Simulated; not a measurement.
# BaF8B2, r2SCAN: a self-consistent calculation at fixed positions

Program: an electronic-structure code (development build), plane waves with its own PAW datasets. The cell is a known structure type with other elements put in, at an estimated volume, with no exact symmetry. It was generated, and needn't be a real material.

## Input

Lengths are in Å, energies in eV and positions fractional. Keys for the starting density, mixing and convergence are left out.

```yaml
crystal:
  lattice:
    - [0.05460629, 5.04491473, -0.0551238]
    - [6.06577234, -2.45431321, 0.11025058]
    - [1.66818629, 0.06791426, -4.41983501]
  atoms:
    - { symbol: Ba, position: [0.004218, 0.999887, 0.002662] }
    - { symbol: F, position: [0.599932, 0.199343, 0.075279] }
    - { symbol: F, position: [0.400579, 0.798097, 0.929896] }
    - { symbol: F, position: [0.767551, 0.541104, 0.148755] }
    - { symbol: F, position: [0.230562, 0.460816, 0.846035] }
    - { symbol: F, position: [0.389782, 0.23282, 0.470977] }
    - { symbol: F, position: [0.15523, 0.768105, 0.533393] }
    - { symbol: F, position: [0.614141, 0.773018, 0.532844] }
    - { symbol: F, position: [0.8466, 0.233118, 0.463052] }
    - { symbol: B, position: [0.652153, 0.304639, 0.292774] }
    - { symbol: B, position: [0.348674, 0.690595, 0.703428] }
kpoints:
  mp_grid: { grid: [4, 3, 4], shift: [0.5, 0.0, 0.0] }
magnetization:
  spin_polarized: false
scf:
  occupations: { method: fermi_dirac, width: 0.0878 }
  lower_state_search: "off"
hamiltonian:
  pseudopotentials: { kind: paw }
  xc: r2scan
basis:
  ecutwfc: 500
```

## Result

- Free energy: -12770.7628 eV per cell, -1160.9784 eV per atom (its zero depends on the PAW datasets)
- Energy extrapolated to zero smearing: -12770.7628 eV per cell
- Valence electrons: 72
- k-points at the start of the run: 24
- Spin: not polarised

Electrons near each atom are the smooth valence density's integral over a sphere (radii in Å: Ba 1.40, F 0.96, B 1.15). The spheres may overlap, only waves up to 11 Å⁻¹ are summed, and the values aren't ionic charges.

| Atom | Electrons |
|---|---|
| Ba 1 | 7.28 |
| F 2 | 6.89 |
| F 3 | 6.86 |
| F 4 | 6.90 |
| F 5 | 6.92 |
| F 6 | 6.88 |
| F 7 | 6.86 |
| F 8 | 6.89 |
| F 9 | 6.87 |
| B 10 | 6.35 |
| B 11 | 6.36 |

Long-wave Fourier components of the smooth valence density, as its integral over the cell times exp(-iG·r), in electrons:

| h k l | d, Å | Re | Im |
|---|---|---|---|
| 0 1 0 | 5.729 | -0.23 | 0.07 |
| 1 0 0 | 4.638 | -7.53 | -0.05 |
| 1 -1 0 | 4.594 | -7.38 | 0.05 |
| 0 0 1 | 4.441 | -1.32 | -0.17 |
| 0 1 1 | 4.286 | -11.5 | -0.07 |
| 1 0 1 | 3.496 | 14.5 | -0.04 |
| 1 -1 -1 | 3.396 | 14.1 | -0.35 |
| 1 1 0 | 3.064 | 6.66 | 0.10 |
| 0 1 -1 | 3.044 | 6.84 | 0.43 |
| 1 -2 0 | 3.026 | 6.68 | -0.06 |
| 1 -1 1 | 3.023 | -14.7 | 0.05 |
| 1 0 -1 | 2.981 | -15.3 | 0.05 |
| 1 1 1 | 2.947 | -0.79 | -0.81 |
| 0 2 1 | 2.898 | 14.9 | -0.41 |

This state isn't known to be the ground state.
